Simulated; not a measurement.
# Bi2Pd4O8Li2, PBE +U: a self-consistent calculation at fixed positions

Program: an electronic-structure code (development build), plane waves with its own PAW datasets. The cell is strained, with displaced atoms. It was generated, and needn't be a real material.

## Input

Lengths are in Å, energies in eV and positions fractional. Keys for the starting density, mixing and convergence are left out.

```yaml
crystal:
  lattice:
    - [6.84987, 0.062401, -0.064824]
    - [0.062401, 6.76587, 0.078672]
    - [-0.040856, 0.049584, 4.358937]
  atoms:
    - { symbol: Bi, position: [0.251868, 0.251671, 0.508838] }
    - { symbol: Bi, position: [0.760389, 0.75019, 0.541474] }
    - { symbol: Pd, position: [0.989004, 0.970057, 0.023612], spin: 1.0 }
    - { symbol: Pd, position: [0.497077, 0.003859, 0.998707], spin: 1.0 }
    - { symbol: Pd, position: [0.504832, 0.509881, 0.983352], spin: 1.0 }
    - { symbol: Pd, position: [0.994759, 0.494145, 0.036625], spin: 1.0 }
    - { symbol: O, position: [0.242301, 0.977972, 0.218171] }
    - { symbol: O, position: [0.498456, 0.251535, 0.266618] }
    - { symbol: O, position: [0.248613, 0.529524, 0.2369] }
    - { symbol: O, position: [0.975629, 0.227548, 0.2527] }
    - { symbol: O, position: [0.763286, 0.040902, 0.775462] }
    - { symbol: O, position: [0.035348, 0.778871, 0.772806] }
    - { symbol: O, position: [0.763509, 0.495283, 0.767156] }
    - { symbol: O, position: [0.499823, 0.735138, 0.736015] }
    - { symbol: Li, position: [0.754395, 0.256204, 0.513383] }
    - { symbol: Li, position: [0.268819, 0.745206, 0.467012] }
kpoints:
  mp_grid: { grid: [3, 3, 4], shift: [0.0, 0.5, 0.5] }
magnetization:
  spin_polarized: true
scf:
  occupations: { method: fermi_dirac }
hamiltonian:
  pseudopotentials: { kind: paw }
  xc: pbe
  hubbard:
    sites: [{ species: Pd, l: d, u_eff: 1.48 }]
    projectors: all-electron-ortho-atomic
basis:
  ecutwfc: 420
```

## Result

- Free energy: -57623.7421 eV per cell, -3601.4839 eV per atom (its zero depends on the PAW datasets)
- Energy extrapolated to zero smearing: -57623.7344 eV per cell
- Valence electrons: 156
- k-points at the start of the run: 18
- Spin: collinear, with every site's spin moment under 0.01 μB

Electrons near each atom are the smooth valence density's integral over a sphere (radii in Å: Bi 1.40, Pd 1.40, O 0.95, Li 1.40). The spheres may overlap, only waves up to 11 Å⁻¹ are summed, and the values aren't ionic charges.

| Atom | Electrons |
|---|---|
| Bi 1 | 13.00 |
| Bi 2 | 13.29 |
| Pd 3 | 18.41 |
| Pd 4 | 17.43 |
| Pd 5 | 17.74 |
| Pd 6 | 17.67 |
| O 7 | 5.73 |
| O 8 | 5.72 |
| O 9 | 5.72 |
| O 10 | 5.70 |
| O 11 | 5.71 |
| O 12 | 5.82 |
| O 13 | 5.82 |
| O 14 | 5.82 |
| Li 15 | 3.84 |
| Li 16 | 3.98 |

Long-wave Fourier components of the smooth valence density, as its integral over the cell times exp(-iG·r), in electrons:

| h k l | d, Å | Re | Im |
|---|---|---|---|
| 1 0 0 | 6.848 | 1.52 | 1.37 |
| 0 1 0 | 6.764 | 0.60 | 3.20 |
| 1 1 0 | 4.858 | -10.6 | 1.65 |
| 1 -1 0 | 4.768 | 14.6 | -2.39 |
| 0 0 1 | 4.357 | 34.0 | -0.86 |
| 1 0 -1 | 3.709 | 20.8 | 7.34 |
| 0 1 1 | 3.703 | -16.2 | 3.07 |
| 1 0 1 | 3.645 | -18.8 | -4.38 |
| 0 1 -1 | 3.625 | 18.4 | 4.11 |
| 2 0 0 | 3.424 | 28.2 | 4.84 |
| 0 2 0 | 3.382 | 27.0 | 0.71 |
| 1 -1 -1 | 3.265 | -13.2 | -7.50 |
| 1 1 1 | 3.249 | 14.1 | 0.89 |
| 1 1 -1 | 3.239 | 11.8 | 1.14 |

This state isn't known to be the ground state.
